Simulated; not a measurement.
# Zn2C2O6, PBE: a self-consistent calculation at fixed positions

Program: an electronic-structure code (development build), plane waves with its own PAW datasets. The cell is strained, with displaced atoms. It was generated, and needn't be a real material.

## Input

Lengths are in Å, energies in eV and positions fractional. Keys for the starting density, mixing and convergence are left out.

```yaml
crystal:
  lattice:
    - [4.557103, -0.003378, -0.04488]
    - [-2.281477, 4.066784, 0.073501]
    - [-2.327837, 1.420185, 5.050961]
  atoms:
    - { symbol: Zn, position: [0.973383, 0.002574, 0.989158] }
    - { symbol: Zn, position: [0.471542, 0.500133, 0.493192] }
    - { symbol: C, position: [0.249123, 0.73912, 0.747702] }
    - { symbol: C, position: [0.74741, 0.227039, 0.262635] }
    - { symbol: O, position: [0.522267, 0.736666, 0.762969] }
    - { symbol: O, position: [0.243571, 0.000709, 0.765162] }
    - { symbol: O, position: [0.974376, 0.475276, 0.741966] }
    - { symbol: O, position: [0.472346, 0.271707, 0.23337] }
    - { symbol: O, position: [0.774381, 0.004255, 0.256253] }
    - { symbol: O, position: [0.031649, 0.511906, 0.264015] }
kpoints:
  mp_grid: { grid: [5, 5, 4], shift: [0.0, 0.5, 0.5] }
magnetization:
  spin_polarized: false
scf:
  occupations: { method: fermi_dirac }
  lower_state_search: "off"
hamiltonian:
  pseudopotentials: { kind: paw }
  xc: pbe
basis:
  ecutwfc: 420
```

## Result

- Free energy: -10542.0584 eV per cell, -1054.2058 eV per atom (its zero depends on the PAW datasets)
- Energy extrapolated to zero smearing: -10542.0584 eV per cell
- Valence electrons: 68
- k-points at the start of the run: 50
- Spin: not polarised

Electrons near each atom are the smooth valence density's integral over a sphere (radii in Å: Zn 1.40, C 1.06, O 0.95). The spheres may overlap, only waves up to 11 Å⁻¹ are summed, and the values aren't ionic charges.

| Atom | Electrons |
|---|---|
| Zn 1 | 11.43 |
| Zn 2 | 11.48 |
| C 3 | 6.43 |
| C 4 | 6.56 |
| O 5 | 6.11 |
| O 6 | 6.00 |
| O 7 | 6.05 |
| O 8 | 5.95 |
| O 9 | 6.27 |
| O 10 | 5.98 |

Long-wave Fourier components of the smooth valence density, as the integral over the cell of the density times exp(-iG·r), in electrons:

| h k l | d, Å | Re | Im |
|---|---|---|---|
| 0 0 1 | 5.010 | 0.27 | 0.26 |
| 0 1 0 | 3.898 | -0.90 | -0.69 |
| 1 -1 -1 | 3.872 | 0.06 | -0.19 |
| 1 0 0 | 3.836 | 0.95 | -0.57 |
| 0 1 1 | 3.613 | 5.62 | 0.73 |
| 1 0 -1 | 3.519 | 5.33 | 1.81 |
| 1 -1 0 | 3.473 | 6.80 | 4.27 |
| 1 -1 -2 | 2.772 | 26.2 | 0.70 |
| 0 1 -1 | 2.725 | 27.6 | -0.83 |
| 1 0 1 | 2.723 | 23.2 | 2.51 |
| 0 0 2 | 2.505 | -11.4 | 3.08 |
| 0 1 2 | 2.446 | -0.63 | 1.43 |
| 1 0 -2 | 2.402 | -0.81 | -0.76 |
| 1 -1 1 | 2.365 | 1.62 | -1.08 |

This state isn't known to be the ground state.
